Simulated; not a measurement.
# Sr2MgO6Si2, r2SCAN: a self-consistent calculation at fixed positions

Program: an electronic-structure code (development build), plane waves with its own PAW datasets. The cell is a known structure type with other elements put in, then strained and with its atoms displaced. It was generated, and needn't be a real material.

## Input

Lengths are in Å, energies in eV and positions fractional. Keys for the starting density, mixing and convergence are left out.

```yaml
crystal:
  lattice:
    - [0.047368, 5.240269, -0.003697]
    - [4.728176, -2.578597, 0.049006]
    - [3.022395, 0.030745, -5.628548]
  atoms:
    - { symbol: Sr, position: [0.304855, 0.593427, 0.176469] }
    - { symbol: Sr, position: [0.705356, 0.424646, 0.825672] }
    - { symbol: Mg, position: [0.496801, 0.00213, 0.489816] }
    - { symbol: O, position: [0.743374, 0.95732, 0.777267] }
    - { symbol: O, position: [0.806344, 0.066553, 0.218042] }
    - { symbol: O, position: [0.249132, 0.042662, 0.232531] }
    - { symbol: O, position: [0.201549, 0.944558, 0.772789] }
    - { symbol: O, position: [0.237215, 0.455348, 0.662286] }
    - { symbol: O, position: [0.778259, 0.536996, 0.347945] }
    - { symbol: Si, position: [0.070629, 0.122398, 0.750254] }
    - { symbol: Si, position: [0.935787, 0.873322, 0.260955] }
kpoints:
  mp_grid: { grid: [4, 4, 3], shift: [0.0, 0.0, 0.0] }
magnetization:
  spin_polarized: false
scf:
  occupations: { method: fermi_dirac }
  lower_state_search: "off"
hamiltonian:
  pseudopotentials: { kind: paw }
  xc: r2scan
basis:
  ecutwfc: 500
```

## Result

- Free energy: -13733.6700 eV per cell, -1248.5155 eV per atom (its zero depends on the PAW datasets)
- Energy extrapolated to zero smearing: -13733.6560 eV per cell
- Valence electrons: 74
- k-points at the start of the run: 26
- Spin: not polarised

Electrons near each atom are the smooth valence density's integral over a sphere (radii in Å: Sr 1.40, Mg 1.40, O 0.95, Si 1.40). The spheres may overlap, only waves up to 11 Å⁻¹ are summed, and the values aren't ionic charges.

| Atom | Electrons |
|---|---|
| Sr 1 | 8.03 |
| Sr 2 | 8.04 |
| Mg 3 | 9.13 |
| O 4 | 5.97 |
| O 5 | 6.02 |
| O 6 | 6.04 |
| O 7 | 6.06 |
| O 8 | 6.01 |
| O 9 | 5.99 |
| Si 10 | 9.66 |
| Si 11 | 9.65 |

Long-wave Fourier components of the smooth valence density, as its integral over the cell times exp(-iG·r), in electrons:

| h k l | d, Å | Re | Im |
|---|---|---|---|
| 0 0 1 | 5.658 | -4.66 | -0.36 |
| 0 1 1 | 4.531 | 0.07 | -0.54 |
| 1 0 0 | 4.478 | -3.54 | -0.24 |
| 1 -1 0 | 4.419 | -3.48 | -0.54 |
| 0 1 0 | 4.208 | 9.87 | -0.01 |
| 1 0 1 | 4.033 | 5.06 | 0.51 |
| 1 -1 -1 | 3.982 | 5.21 | -0.18 |
| 1 0 -1 | 3.151 | 5.81 | 0.59 |
| 1 -1 1 | 3.134 | 5.99 | 2.20 |
| 0 1 2 | 3.110 | -2.80 | 0.63 |
| 0 0 2 | 2.829 | -20.1 | 1.33 |
| 0 1 -1 | 2.809 | -4.17 | 0.82 |
| 1 1 1 | 2.731 | 9.82 | -0.22 |
| 1 0 2 | 2.716 | -23.0 | 0.39 |

This state isn't known to be the ground state.
